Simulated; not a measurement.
# Zr2Re4, r2SCAN: a self-consistent calculation at fixed positions

Program: an electronic-structure code (development build), plane waves with its own PAW datasets. The cell is a known structure type with other elements put in, then strained and with its atoms displaced. It was generated, and needn't be a real material.

## Input

Lengths are in Å, energies in eV and positions fractional. Keys for the starting density, mixing and convergence are left out.

```yaml
crystal:
  lattice:
    - [0.058539, 3.788476, 3.720049]
    - [3.880619, 0.038506, 3.740081]
    - [3.87751, 3.805399, 0.041615]
  atoms:
    - { symbol: Zr, position: [0.994493, 0.001451, 0.008524] }
    - { symbol: Zr, position: [0.24704, 0.251172, 0.249159] }
    - { symbol: Re, position: [0.620455, 0.635202, 0.618883] }
    - { symbol: Re, position: [0.125407, 0.634915, 0.624748] }
    - { symbol: Re, position: [0.642876, 0.62911, 0.116993] }
    - { symbol: Re, position: [0.618737, 0.115281, 0.633872] }
kpoints:
  mp_grid: { grid: [4, 4, 4], shift: [0.0, 0.0, 0.5] }
magnetization:
  spin_polarized: false
scf:
  occupations: { method: fermi_dirac, width: 0.0102 }
  lower_state_search: "off"
hamiltonian:
  pseudopotentials: { kind: paw }
  xc: r2scan
basis:
  ecutwfc: 500
```

## Result

- Free energy: -51915.3233 eV per cell, -8652.5539 eV per atom (its zero depends on the PAW datasets)
- Energy extrapolated to zero smearing: -51915.3215 eV per cell
- Valence electrons: 84
- k-points at the start of the run: 32
- Spin: not polarised

Electrons near each atom are the smooth valence density's integral over a sphere (radii in Å: Zr 1.40, Re 1.40). The spheres may overlap, only waves up to 11 Å⁻¹ are summed, and the values aren't ionic charges.

| Atom | Electrons |
|---|---|
| Zr 1 | 9.94 |
| Zr 2 | 9.93 |
| Re 3 | 13.82 |
| Re 4 | 13.85 |
| Re 5 | 13.85 |
| Re 6 | 13.84 |

Long-wave Fourier components of the smooth valence density, as its integral over the cell times exp(-iG·r), in electrons:

| h k l | d, Å | Re | Im |
|---|---|---|---|
| 1 1 1 | 4.415 | -8.42 | -6.78 |
| 0 1 0 | 4.356 | -5.79 | 9.03 |
| 0 0 1 | 4.350 | -6.87 | 7.50 |
| 1 0 0 | 4.326 | -6.87 | 7.97 |
| 0 1 1 | 3.849 | -1.21 | -0.45 |
| 1 0 1 | 3.777 | 1.16 | -0.34 |
| 1 1 0 | 3.709 | -2.11 | 0.13 |
| 1 1 2 | 2.716 | 10.3 | -0.89 |
| 1 2 1 | 2.693 | 10.1 | -2.23 |
| 1 -1 0 | 2.677 | 10.1 | 0.15 |
| 2 1 1 | 2.654 | 9.80 | -0.36 |
| 1 0 -1 | 2.649 | 9.97 | 2.31 |
| 0 1 -1 | 2.639 | 9.87 | -1.31 |
| 1 2 2 | 2.330 | 12.9 | -12.5 |

This state isn't known to be the ground state.
